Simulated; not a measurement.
# Gd2Ni2, a composed functional: a self-consistent calculation at fixed positions

Program: an electronic-structure code (development build), plane waves with its own PAW datasets. The cell matches entry 1539780 of the Crystallography Open Database, at 0.964 times its volume per atom.

## Input

Lengths are in Å, energies in eV and positions fractional. Keys for the starting density, mixing and convergence are left out.

```yaml
crystal:
  lattice:
    - [1.8657621, 5.11874648, 0.0]
    - [1.8657621, -5.11874648, 0.0]
    - [0.0, 0.0, -4.16907456]
  atoms:
    - { symbol: Gd, position: [0.14, 0.86, 0.75] }
    - { symbol: Gd, position: [0.86, 0.14, 0.25] }
    - { symbol: Ni, position: [0.428, 0.572, 0.75] }
    - { symbol: Ni, position: [0.572, 0.428, 0.25] }
kpoints:
  mp_grid: { grid: [5, 5, 4], shift: [0.0, 0.0, 0.0] }
magnetization:
  spin_polarized: false
scf:
  occupations: { method: fermi_dirac }
  lower_state_search: "off"
hamiltonian:
  pseudopotentials: { kind: paw }
  xc: { exchange: { rpw86: 0.7, rpbe: 0.3 }, correlation: vwn5 }
basis:
  ecutwfc: 420
```

## Result

- Free energy: -30679.6408 eV per cell, -7669.9102 eV per atom (its zero depends on the PAW datasets)
- Energy extrapolated to zero smearing: -30679.3004 eV per cell
- Valence electrons: 72
- k-points at the start of the run: 27
- Spin: not polarised

Electrons near each atom are the smooth valence density's integral over a sphere (radii in Å: Gd 1.40, Ni 1.38). The spheres may overlap, only waves up to 11 Å⁻¹ are summed, and the values aren't ionic charges.

| Atom | Electrons |
|---|---|
| Gd 1 | 15.97 |
| Gd 2 | 15.97 |
| Ni 3 | 17.72 |
| Ni 4 | 17.72 |

Long-wave Fourier components of the smooth valence density, as its integral over the cell times exp(-iG·r), in electrons:

| h k l | d, Å | Re | Im |
|---|---|---|---|
| 1 -1 0 | 5.119 | 14.7 | 0.00 |
| 0 1 0 | 3.506 | -11.2 | 0.00 |
| 1 0 0 | 3.506 | -11.2 | 0.00 |
| 1 -1 1 | 3.233 | -0.28 | 0.00 |
| 1 -1 -1 | 3.233 | 0.28 | 0.00 |
| 0 1 1 | 2.683 | -26.0 | 0.00 |
| 0 1 -1 | 2.683 | 26.0 | 0.00 |
| 1 0 1 | 2.683 | 26.0 | 0.00 |
| 1 0 -1 | 2.683 | -26.0 | 0.00 |
| 2 -2 0 | 2.559 | -23.0 | 0.00 |
| 1 -2 0 | 2.518 | -20.9 | 0.00 |
| 2 -1 0 | 2.518 | -20.9 | 0.00 |
| 2 -2 1 | 2.181 | -27.3 | 0.00 |
| 2 -2 -1 | 2.181 | 27.3 | 0.00 |

A later search on this cell and these settings reached a state 76 meV per atom lower, so the state above isn't the ground state.
